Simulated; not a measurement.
# ScGaNi2, PBE with spin-orbit coupling: a self-consistent calculation at fixed positions

Program: an electronic-structure code (development build), plane waves with its own PAW datasets. The cell is strained, with displaced atoms. It was generated, and needn't be a real material.

## Input

Lengths are in Å, energies in eV and positions fractional. Keys for the starting density, mixing and convergence are left out.

```yaml
crystal:
  lattice:
    - [0.034061, 3.044941, 3.103245]
    - [3.007344, 0.093622, 3.043684]
    - [3.086194, 3.064229, 0.014773]
  atoms:
    - { symbol: Sc, position: [0.51394, 0.513661, 0.477822] }
    - { symbol: Ga, position: [0.980389, 0.031661, 0.98725] }
    - { symbol: Ni, position: [0.239402, 0.24519, 0.24229] }
    - { symbol: Ni, position: [0.741972, 0.760072, 0.730336] }
kpoints:
  mp_grid: { grid: [5, 5, 5], shift: [0.5, 0.5, 0.0] }
magnetization:
  noncollinear: true
  spin_orbit: true
scf:
  occupations: { method: fermi_dirac, width: 0.014 }
hamiltonian:
  pseudopotentials: { kind: paw_fr }
  xc: pbe
basis:
  ecutwfc: 420
```

## Result

- Free energy: -17601.1567 eV per cell, -4400.2892 eV per atom (its zero depends on the PAW datasets)
- Energy extrapolated to zero smearing: -17601.1552 eV per cell
- Valence electrons: 60
- k-points at the start of the run: 63
- Spin: spinor wavefunctions, with every site's spin moment under 0.01 μB

Electrons near each atom are the smooth valence density's integral over a sphere (radii in Å: Sc 1.40, Ga 1.40, Ni 1.38). The spheres may overlap, only waves up to 11 Å⁻¹ are summed, and the values aren't ionic charges.

| Atom | Electrons |
|---|---|
| Sc 1 | 9.87 |
| Ga 2 | 12.30 |
| Ni 3 | 17.74 |
| Ni 4 | 17.72 |

Long-wave Fourier components of the smooth valence density, as the integral over the cell of the density times exp(-iG·r), in electrons:

| h k l | d, Å | Re | Im |
|---|---|---|---|
| 1 1 1 | 3.559 | 2.16 | 0.23 |
| 0 0 1 | 3.535 | 1.60 | -0.31 |
| 1 0 0 | 3.504 | 2.86 | 1.86 |
| 0 1 0 | 3.414 | 3.88 | -1.34 |
| 1 1 0 | 3.065 | -12.0 | -2.99 |
| 0 1 1 | 3.028 | -11.9 | -2.66 |
| 1 0 1 | 3.006 | -11.7 | -1.76 |
| 1 1 2 | 2.174 | 33.7 | 5.85 |
| 2 1 1 | 2.173 | 33.7 | 4.54 |
| 1 0 -1 | 2.171 | 34.0 | -1.31 |
| 1 2 1 | 2.138 | 33.4 | 0.52 |
| 0 1 -1 | 2.120 | 32.9 | -5.20 |
| 1 -1 0 | 2.094 | 32.7 | 3.88 |
| 2 1 0 | 1.857 | 1.74 | 1.12 |

This state isn't known to be the ground state.
